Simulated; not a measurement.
# Cl6Cs2Pb2, PBE: a self-consistent calculation at fixed positions

Program: an electronic-structure code (development build), plane waves with its own PAW datasets. The cell is disordered. It was generated, and needn't be a real material.

## Input

Lengths are in Å, energies in eV and positions fractional. Keys for the starting density, mixing and convergence are left out.

```yaml
crystal:
  lattice:
    - [7.97694, 0.809654, 0.577305]
    - [0.431202, 6.286419, 0.135638]
    - [0.401793, -0.664787, 7.177033]
  atoms:
    - { symbol: Cl, position: [0.7236, 0.694758, 0.613359] }
    - { symbol: Cl, position: [0.811227, 0.418864, 0.233072] }
    - { symbol: Cl, position: [0.136925, 0.858035, 0.35664] }
    - { symbol: Cl, position: [0.741301, 0.004254, 0.29081] }
    - { symbol: Cl, position: [0.52545, 0.687252, 0.2434] }
    - { symbol: Cl, position: [0.551691, 0.932767, 0.907576] }
    - { symbol: Cs, position: [0.381222, 0.463093, 0.830304] }
    - { symbol: Cs, position: [0.971365, 0.043719, 0.836974] }
    - { symbol: Pb, position: [0.05869, 0.455261, 0.484686] }
    - { symbol: Pb, position: [0.379436, 0.144465, 0.266589] }
kpoints:
  mp_grid: { grid: [3, 3, 3], shift: [0.0, 0.0, 0.0] }
magnetization:
  spin_polarized: false
scf:
  occupations: { method: fermi_dirac }
  lower_state_search: "off"
hamiltonian:
  pseudopotentials: { kind: paw }
  xc: pbe
basis:
  ecutwfc: 420
```

## Result

- Free energy: -41638.3083 eV per cell, -4163.8308 eV per atom (its zero depends on the PAW datasets)
- Energy extrapolated to zero smearing: -41638.2447 eV per cell
- Valence electrons: 88
- k-points at the start of the run: 14
- Spin: not polarised

Electrons near each atom are the smooth valence density's integral over a sphere (radii in Å: Cl 1.28, Cs 1.40, Pb 1.40). The spheres may overlap, only waves up to 11 Å⁻¹ are summed, and the values aren't ionic charges.

| Atom | Electrons |
|---|---|
| Cl 1 | 6.14 |
| Cl 2 | 6.10 |
| Cl 3 | 6.15 |
| Cl 4 | 6.12 |
| Cl 5 | 6.14 |
| Cl 6 | 6.15 |
| Cs 7 | 6.68 |
| Cs 8 | 6.67 |
| Pb 9 | 11.83 |
| Pb 10 | 11.82 |

Long-wave Fourier components of the smooth valence density, as its integral over the cell times exp(-iG·r), in electrons:

| h k l | d, Å | Re | Im |
|---|---|---|---|
| 1 0 0 | 7.854 | -2.94 | 0.44 |
| 0 0 1 | 7.141 | -10.3 | -17.1 |
| 0 1 0 | 6.187 | 1.70 | -0.24 |
| 1 0 1 | 5.665 | -16.5 | 8.02 |
| 1 1 0 | 5.348 | -15.6 | -1.68 |
| 1 0 -1 | 4.970 | -12.4 | -2.77 |
| 0 1 -1 | 4.895 | 16.2 | 2.91 |
| 1 -1 0 | 4.485 | 0.83 | 4.95 |
| 0 1 1 | 4.484 | 5.60 | -7.22 |
| 1 1 1 | 4.307 | 6.13 | 6.00 |
| 1 1 -1 | 4.255 | 15.3 | -5.82 |
| 1 -1 1 | 4.060 | -6.36 | 13.0 |
| 2 0 0 | 3.927 | 6.95 | 1.59 |
| 2 0 1 | 3.648 | 6.87 | 15.3 |

This state isn't known to be the ground state.
